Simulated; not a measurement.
# Zr3GeO8, r2SCAN: a self-consistent calculation at fixed positions

Program: an electronic-structure code (development build), plane waves with its own PAW datasets. The cell is strained, with displaced atoms. It was generated, and needn't be a real material.

## Input

Lengths are in Å, energies in eV and positions fractional. Keys for the starting density, mixing and convergence are left out.

```yaml
crystal:
  lattice:
    - [-0.031185, 4.998841, -0.141796]
    - [5.099068, -0.031185, -0.027328]
    - [2.562476, 2.631885, -5.517274]
  atoms:
    - { symbol: Zr, position: [0.506573, 0.514478, 0.998405] }
    - { symbol: Zr, position: [0.772462, 0.257311, 0.482932] }
    - { symbol: Zr, position: [0.242884, 0.746945, 0.511007] }
    - { symbol: Ge, position: [0.011698, 0.010171, 0.985939] }
    - { symbol: O, position: [0.528295, 0.542761, 0.32623] }
    - { symbol: O, position: [0.471511, 0.843853, 0.679682] }
    - { symbol: O, position: [0.128529, 0.133004, 0.328724] }
    - { symbol: O, position: [0.857107, 0.453421, 0.684801] }
    - { symbol: O, position: [0.314516, 0.321406, 0.811466] }
    - { symbol: O, position: [0.693291, 0.119055, 0.181358] }
    - { symbol: O, position: [0.878627, 0.867687, 0.822335] }
    - { symbol: O, position: [0.126761, 0.695361, 0.185898] }
kpoints:
  mp_grid: { grid: [4, 4, 4], shift: [0.5, 0.5, 0.0] }
magnetization:
  spin_polarized: false
scf:
  occupations: { method: fermi_dirac }
  lower_state_search: "off"
hamiltonian:
  pseudopotentials: { kind: paw }
  xc: r2scan
basis:
  ecutwfc: 500
```

## Result

- Free energy: -21454.1373 eV per cell, -1787.8448 eV per atom (its zero depends on the PAW datasets)
- Energy extrapolated to zero smearing: -21454.1373 eV per cell
- Valence electrons: 98
- k-points at the start of the run: 32
- Spin: not polarised

Electrons near each atom are the smooth valence density's integral over a sphere (radii in Å: Zr 1.40, Ge 1.40, O 0.95). The spheres may overlap, only waves up to 11 Å⁻¹ are summed, and the values aren't ionic charges.

| Atom | Electrons |
|---|---|
| Zr 1 | 9.91 |
| Zr 2 | 10.26 |
| Zr 3 | 10.25 |
| Ge 4 | 14.07 |
| O 5 | 5.79 |
| O 6 | 5.80 |
| O 7 | 5.87 |
| O 8 | 5.83 |
| O 9 | 5.77 |
| O 10 | 5.74 |
| O 11 | 5.79 |
| O 12 | 5.74 |

Long-wave Fourier components of the smooth valence density, as the integral over the cell of the density times exp(-iG·r), in electrons:

| h k l | d, Å | Re | Im |
|---|---|---|---|
| 0 0 1 | 5.426 | 2.01 | 1.06 |
| 1 0 1 | 4.635 | 2.93 | 0.43 |
| 0 1 1 | 4.635 | 2.68 | -0.20 |
| 0 1 0 | 4.595 | 2.20 | 0.94 |
| 1 0 0 | 4.443 | 4.70 | -0.27 |
| 1 -1 0 | 3.590 | 6.77 | 2.14 |
| 1 1 1 | 3.545 | 5.85 | -0.41 |
| 1 -1 1 | 3.040 | 26.2 | 1.66 |
| 1 1 2 | 3.034 | 26.1 | -1.31 |
| 1 0 2 | 3.010 | 7.94 | 1.69 |
| 0 1 2 | 2.966 | 10.7 | 0.89 |
| 1 -1 -1 | 2.951 | 25.1 | -3.18 |
| 0 1 -1 | 2.935 | 9.80 | 0.55 |
| 1 1 0 | 2.905 | 26.7 | -1.48 |

This state isn't known to be the ground state.
